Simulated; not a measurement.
# Na8P8, a composed functional: a self-consistent calculation at fixed positions

Program: an electronic-structure code (development build), plane waves with its own PAW datasets. The cell is a known structure type with other elements put in, at an estimated volume. It was generated, and needn't be a real material.

## Input

Lengths are in Å, energies in eV and positions fractional. Keys for the starting density, mixing and convergence are left out.

```yaml
crystal:
  lattice:
    - [6.355226, 0.0, 0.0]
    - [0.0, 5.925313, 0.0]
    - [0.95148, 0.0, 10.33642]
  atoms:
    - { symbol: Na, position: [0.8857, 0.3892, 0.3251] }
    - { symbol: Na, position: [0.6143, 0.8892, 0.1749] }
    - { symbol: Na, position: [0.1143, 0.6108, 0.6749] }
    - { symbol: Na, position: [0.3857, 0.1108, 0.8251] }
    - { symbol: Na, position: [0.177, 0.6725, 0.0409] }
    - { symbol: Na, position: [0.323, 0.1725, 0.4591] }
    - { symbol: Na, position: [0.823, 0.3275, 0.9591] }
    - { symbol: Na, position: [0.677, 0.8275, 0.5409] }
    - { symbol: P, position: [0.0122, 0.8994, 0.2954] }
    - { symbol: P, position: [0.4878, 0.3994, 0.2046] }
    - { symbol: P, position: [0.9878, 0.1006, 0.7046] }
    - { symbol: P, position: [0.5122, 0.6006, 0.7954] }
    - { symbol: P, position: [0.1881, 0.1599, 0.1051] }
    - { symbol: P, position: [0.3119, 0.6599, 0.3949] }
    - { symbol: P, position: [0.8119, 0.8401, 0.8949] }
    - { symbol: P, position: [0.6881, 0.3401, 0.6051] }
kpoints:
  mp_grid: { grid: [3, 3, 2], shift: [0.0, 0.5, 0.0] }
magnetization:
  spin_polarized: false
scf:
  occupations: { method: fermi_dirac }
  lower_state_search: "off"
hamiltonian:
  pseudopotentials: { kind: paw }
  xc: { exchange: rpw86, correlation: lyp }
basis:
  ecutwfc: 420
```

## Result

- Free energy: -18133.5149 eV per cell, -1133.3447 eV per atom (its zero depends on the PAW datasets)
- Energy extrapolated to zero smearing: -18133.5036 eV per cell
- Valence electrons: 112
- k-points at the start of the run: 8
- Spin: not polarised

Electrons near each atom are the smooth valence density's integral over a sphere (radii in Å: Na 1.40, P 1.39). The spheres may overlap, only waves up to 11 Å⁻¹ are summed, and the values aren't ionic charges.

| Atom | Electrons |
|---|---|
| Na 1 | 8.25 |
| Na 2 | 8.25 |
| Na 3 | 8.25 |
| Na 4 | 8.25 |
| Na 5 | 8.25 |
| Na 6 | 8.25 |
| Na 7 | 8.25 |
| Na 8 | 8.25 |
| P 9 | 4.19 |
| P 10 | 4.19 |
| P 11 | 4.19 |
| P 12 | 4.19 |
| P 13 | 4.17 |
| P 14 | 4.17 |
| P 15 | 4.17 |
| P 16 | 4.17 |

Long-wave Fourier components of the smooth valence density, as its integral over the cell times exp(-iG·r), in electrons:

| h k l | d, Å | Re | Im |
|---|---|---|---|
| 1 0 1 | 5.632 | 4.68 | 0.00 |
| 1 0 -1 | 5.190 | 0.93 | 0.00 |
| 0 0 2 | 5.168 | 0.33 | 0.00 |
| 0 1 1 | 5.141 | -0.46 | 0.00 |
| 0 1 -1 | 5.141 | -0.46 | 0.00 |
| 1 1 0 | 4.325 | -11.0 | 0.00 |
| 1 -1 0 | 4.325 | -11.0 | 0.00 |
| 1 1 1 | 4.082 | 4.13 | 0.00 |
| 1 -1 1 | 4.082 | -4.13 | 0.00 |
| 1 1 -1 | 3.904 | 15.3 | 0.00 |
| 1 -1 -1 | 3.904 | -15.3 | 0.00 |
| 0 1 2 | 3.895 | 15.4 | 0.00 |
| 0 1 -2 | 3.895 | -15.4 | 0.00 |
| 1 1 2 | 3.424 | 11.8 | 0.00 |

This state isn't known to be the ground state.
